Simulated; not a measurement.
# Cs2Ir2Cl6, a composed functional: a self-consistent calculation at fixed positions

Program: an electronic-structure code (development build), plane waves with its own PAW datasets. The cell is a known structure type with other elements put in, at an estimated volume. It was generated, and needn't be a real material.

## Input

Lengths are in Å, energies in eV and positions fractional. Keys for the starting density, mixing and convergence are left out.

```yaml
crystal:
  lattice:
    - [7.34639316, 0.0, 0.0]
    - [-3.67319658, 6.36216467, 0.0]
    - [0.0, 0.0, 6.08938223]
  atoms:
    - { symbol: Cs, position: [0.3333, 0.6667, 0.75] }
    - { symbol: Cs, position: [0.6666, 0.3333, 0.25] }
    - { symbol: Ir, position: [0.0, 0.0, 0.0] }
    - { symbol: Ir, position: [0.0, 0.0, 0.5] }
    - { symbol: Cl, position: [0.15346, 0.30692, 0.25] }
    - { symbol: Cl, position: [0.84654, 0.15346, 0.75] }
    - { symbol: Cl, position: [0.69308, 0.84654, 0.25] }
    - { symbol: Cl, position: [0.84654, 0.69308, 0.75] }
    - { symbol: Cl, position: [0.15346, 0.84654, 0.25] }
    - { symbol: Cl, position: [0.30692, 0.15346, 0.75] }
kpoints:
  mp_grid: { grid: [3, 3, 3], shift: [0.0, 0.0, 0.5] }
magnetization:
  spin_polarized: false
scf:
  occupations: { method: methfessel_paxton, width: 0.0974 }
  lower_state_search: "off"
hamiltonian:
  pseudopotentials: { kind: paw }
  xc:
    exchange: { pbe: { weight: 1.0, kappa: 0.583, mu: 0.185 } }
    correlation: { pbe: { weight: 1.0, beta: 0.0369 } }
basis:
  ecutwfc: 420
```

## Result

- Free energy: -41549.7367 eV per cell, -4154.9737 eV per atom (its zero depends on the PAW datasets)
- Energy extrapolated to zero smearing: -41549.7360 eV per cell
- Valence electrons: 94
- k-points at the start of the run: 8
- Spin: not polarised

Electrons near each atom are the smooth valence density's integral over a sphere (radii in Å: Cs 1.40, Ir 1.40, Cl 1.28). The spheres may overlap, only waves up to 11 Å⁻¹ are summed, and the values aren't ionic charges.

| Atom | Electrons |
|---|---|
| Cs 1 | 6.67 |
| Cs 2 | 6.67 |
| Ir 3 | 15.87 |
| Ir 4 | 15.87 |
| Cl 5 | 6.24 |
| Cl 6 | 6.24 |
| Cl 7 | 6.24 |
| Cl 8 | 6.24 |
| Cl 9 | 6.24 |
| Cl 10 | 6.24 |

Long-wave Fourier components of the smooth valence density, as its integral over the cell times exp(-iG·r), in electrons:

| h k l | d, Å | Re | Im |
|---|---|---|---|
| 0 1 0 | 6.362 | 32.6 | 0.00 |
| 1 0 0 | 6.362 | 32.6 | 0.00 |
| 1 -1 0 | 6.362 | 32.6 | 0.00 |
| 0 1 1 | 4.399 | -1.74 | 0.00 |
| 0 1 -1 | 4.399 | 1.74 | 0.00 |
| 1 0 1 | 4.399 | 1.74 | 0.00 |
| 1 0 -1 | 4.399 | -1.74 | 0.00 |
| 1 -1 1 | 4.399 | -1.74 | 0.00 |
| 1 -1 -1 | 4.399 | 1.74 | 0.00 |
| 1 1 0 | 3.673 | 23.3 | 0.00 |
| 1 -2 0 | 3.673 | 23.3 | 0.00 |
| 2 -1 0 | 3.673 | 23.3 | 0.01 |
| 0 2 0 | 3.181 | 6.60 | 0.00 |
| 2 0 0 | 3.181 | 6.61 | 0.00 |

This state isn't known to be the ground state.
